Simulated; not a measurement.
# O3VLa, PBE: a self-consistent calculation at fixed positions

Program: an electronic-structure code (development build), plane waves with its own PAW datasets. The cell is a crystal's, with a point defect. It was generated, and needn't be a real material.

## Input

Lengths are in Å, energies in eV and positions fractional. Keys for the starting density, mixing and convergence are left out.

```yaml
crystal:
  lattice:
    - [4.126042, -0.082993, 0.002384]
    - [-0.082993, 3.802816, -0.013133]
    - [0.002384, -0.013133, 3.855999]
  atoms:
    - { symbol: O, position: [0.506073, 0.503006, 0.9866] }
    - { symbol: O, position: [0.01464, 0.503666, 0.498039] }
    - { symbol: V, position: [0.505485, 0.008965, 0.49645] }
    - { symbol: La, position: [0.001503, 0.028323, 0.995628] }
    - { symbol: O, position: [0.513951, 0.495146, 0.504156] }
kpoints:
  mp_grid: { grid: [5, 5, 5], shift: [0.5, 0.0, 0.0] }
magnetization:
  spin_polarized: true
scf:
  occupations: { method: fermi_dirac }
hamiltonian:
  pseudopotentials: { kind: paw }
  xc: pbe
basis:
  ecutwfc: 420
```

## Result

- Free energy: -10860.4478 eV per cell, -2172.0896 eV per atom (its zero depends on the PAW datasets)
- Energy extrapolated to zero smearing: -10860.3907 eV per cell
- Valence electrons: 42
- k-points at the start of the run: 63
- Spin: collinear
- Total spin moment of the cell: about 2.3 μB

Electrons near each atom are the smooth valence density's integral over a sphere (radii in Å: O 0.95, V 1.40, La 1.40). The spheres may overlap, only waves up to 11 Å⁻¹ are summed, and the values aren't ionic charges. The spin moments are the program's own, from other spheres that don't overlap.

| Atom | Electrons | Spin moment, μB |
|---|---|---|
| O 1 | 5.47 | 0.05 |
| O 2 | 5.49 | 0.11 |
| V 3 | 12.73 | 1.32 |
| La 4 | 8.38 | 0.10 |
| O 5 | 5.60 | -0.09 |

Long-wave Fourier components of the smooth valence density, as the integral over the cell of the density times exp(-iG·r), in electrons:

| h k l | d, Å | Re | Im |
|---|---|---|---|
| 1 0 0 | 4.123 | -8.80 | 0.45 |
| 0 0 1 | 3.856 | -8.93 | 0.41 |
| 0 1 0 | 3.800 | 0.32 | -1.51 |
| 1 -1 0 | 2.855 | -0.31 | 0.15 |
| 1 0 1 | 2.818 | 7.21 | -0.34 |
| 1 0 -1 | 2.815 | 7.24 | 0.10 |
| 1 1 0 | 2.738 | -0.47 | 0.11 |
| 0 1 -1 | 2.716 | -0.42 | 0.44 |
| 0 1 1 | 2.697 | -0.44 | -0.49 |
| 1 -1 1 | 2.301 | 12.5 | 1.26 |
| 1 -1 -1 | 2.288 | 12.4 | 0.00 |
| 1 1 -1 | 2.237 | 11.9 | -1.98 |
| 1 1 1 | 2.228 | 12.0 | -0.77 |
| 2 0 0 | 2.062 | 16.6 | -1.79 |

This state isn't known to be the ground state.
